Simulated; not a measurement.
# Sc3SnSi, HSE06: a self-consistent calculation at fixed positions

Program: an electronic-structure code (development build), plane waves with its own PAW datasets. The cell is a known structure type with other elements put in, then strained and with its atoms displaced. It was generated, and needn't be a real material.

## Input

Lengths are in Å, energies in eV and positions fractional. Keys for the starting density, mixing and convergence are left out.

```yaml
crystal:
  lattice:
    - [4.726411, 0.021175, 0.044966]
    - [0.021175, 4.629394, 0.118884]
    - [0.044966, 0.118884, 4.773913]
  atoms:
    - { symbol: Sc, position: [0.944235, 0.477186, 0.540737] }
    - { symbol: Sc, position: [0.509684, 0.005529, 0.467554] }
    - { symbol: Sc, position: [0.503575, 0.497457, 0.001287] }
    - { symbol: Sn, position: [0.98643, 0.993491, 0.97603] }
    - { symbol: Si, position: [0.456043, 0.503255, 0.473498] }
kpoints:
  mp_grid: { grid: [2, 2, 2], shift: [0, 0, 0] }
magnetization:
  spin_polarized: false
scf:
  occupations: { method: methfessel_paxton, width: 0.2192 }
hamiltonian:
  pseudopotentials: { kind: paw }
  xc: hse06
basis:
  ecutwfc: 420
```

## Result

The hybrid ran on the mesh above. Its free energy and density were then corrected to a 4×4×4 mesh, by adding the change that a PBE run showed between the two meshes.

- Free energy: -13073.5496 eV per cell, -2614.7099 eV per atom (its zero depends on the PAW datasets)
- Valence electrons: 51
- k-points at the start of the run: 8
- Spin: not polarised

Electrons near each atom are the smooth valence density's integral over a sphere (radii in Å: Sc 1.40, Sn 1.40, Si 1.40). The spheres may overlap, only waves up to 11 Å⁻¹ are summed, and the values aren't ionic charges.

| Atom | Electrons |
|---|---|
| Sc 1 | 9.75 |
| Sc 2 | 9.79 |
| Sc 3 | 9.73 |
| Sn 4 | 12.25 |
| Si 5 | 4.31 |

Long-wave Fourier components of the smooth valence density, as its integral over the cell times exp(-iG·r), in electrons:

| h k l | d, Å | Re | Im |
|---|---|---|---|
| 0 0 1 | 4.769 | 0.23 | 1.58 |
| 1 0 0 | 4.726 | -0.57 | 3.90 |
| 0 1 0 | 4.625 | 0.01 | -1.15 |
| 0 1 1 | 3.407 | 3.71 | 0.00 |
| 1 0 1 | 3.388 | 3.37 | 3.35 |
| 1 0 -1 | 3.326 | 4.68 | -6.05 |
| 1 1 0 | 3.319 | 4.43 | -1.14 |
| 1 -1 0 | 3.292 | 3.73 | -0.68 |
| 0 1 -1 | 3.239 | 3.14 | 2.78 |
| 1 1 1 | 2.789 | 23.9 | 3.64 |
| 1 -1 -1 | 2.739 | 23.1 | 0.24 |
| 1 -1 1 | 2.680 | 23.3 | 1.55 |
| 1 1 -1 | 2.663 | 21.6 | 1.96 |
| 0 0 2 | 2.384 | 20.5 | 1.54 |

This state isn't known to be the ground state.
